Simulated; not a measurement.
# BiH, r2SCANh: a self-consistent calculation at fixed positions

Program: an electronic-structure code (development build), plane waves with its own PAW datasets. The cell is a known structure type with other elements put in, then strained and with its atoms displaced. It was generated, and needn't be a real material.

## Input

Lengths are in Å, energies in eV and positions fractional. Keys for the starting density, mixing and convergence are left out.

```yaml
crystal:
  lattice:
    - [0.010555, 2.674836, 2.768197]
    - [2.974156, -0.063069, 2.841821]
    - [2.928035, 2.702338, -0.016947]
  atoms:
    - { symbol: Bi, position: [0.524875, 0.559778, 0.480119] }
    - { symbol: H, position: [0.965955, 0.038234, 0.952096] }
kpoints:
  mp_grid: { grid: [4, 3, 4], shift: [0, 0, 0] }
magnetization:
  spin_polarized: false
scf:
  occupations: { method: gaussian, width: 0.225 }
hamiltonian:
  pseudopotentials: { kind: paw }
  xc: r2scanh
basis:
  ecutwfc: 500
```

## Result

The hybrid ran on the mesh above. Its free energy and density were then corrected to a 6×5×6 mesh, by adding the change that an r2SCAN run showed between the two meshes.

- Free energy: -12423.9989 eV per cell, -6211.9994 eV per atom (its zero depends on the PAW datasets)
- Valence electrons: 16
- k-points at the start of the run: 26
- Spin: not polarised

Electrons near each atom are the smooth valence density's integral over a sphere (radii in Å: Bi 1.40, H 0.66). The spheres may overlap, only waves up to 11 Å⁻¹ are summed, and the values aren't ionic charges.

| Atom | Electrons |
|---|---|
| Bi 1 | 12.56 |
| H 2 | 0.50 |

Long-wave Fourier components of the smooth valence density, as its integral over the cell times exp(-iG·r), in electrons:

| h k l | d, Å | Re | Im |
|---|---|---|---|
| 0 1 0 | 3.330 | -7.37 | 3.02 |
| 0 0 1 | 3.261 | -7.75 | -0.84 |
| 1 1 1 | 3.228 | -7.04 | 3.54 |
| 1 0 0 | 3.214 | -7.60 | 1.47 |
| 0 1 1 | 2.945 | 8.06 | -1.86 |
| 1 1 0 | 2.812 | 6.90 | -3.69 |
| 1 0 1 | 2.719 | 7.51 | 0.11 |
| 1 2 1 | 2.054 | 3.67 | -3.22 |
| 1 0 -1 | 2.014 | 4.67 | -1.26 |
| 1 -1 0 | 2.010 | 4.68 | 1.15 |
| 0 1 -1 | 1.987 | 4.14 | -2.29 |
| 1 1 2 | 1.986 | 4.48 | -0.99 |
| 2 1 1 | 1.924 | 3.76 | -2.01 |
| 0 2 1 | 1.776 | -2.55 | 1.99 |

This state isn't known to be the ground state.
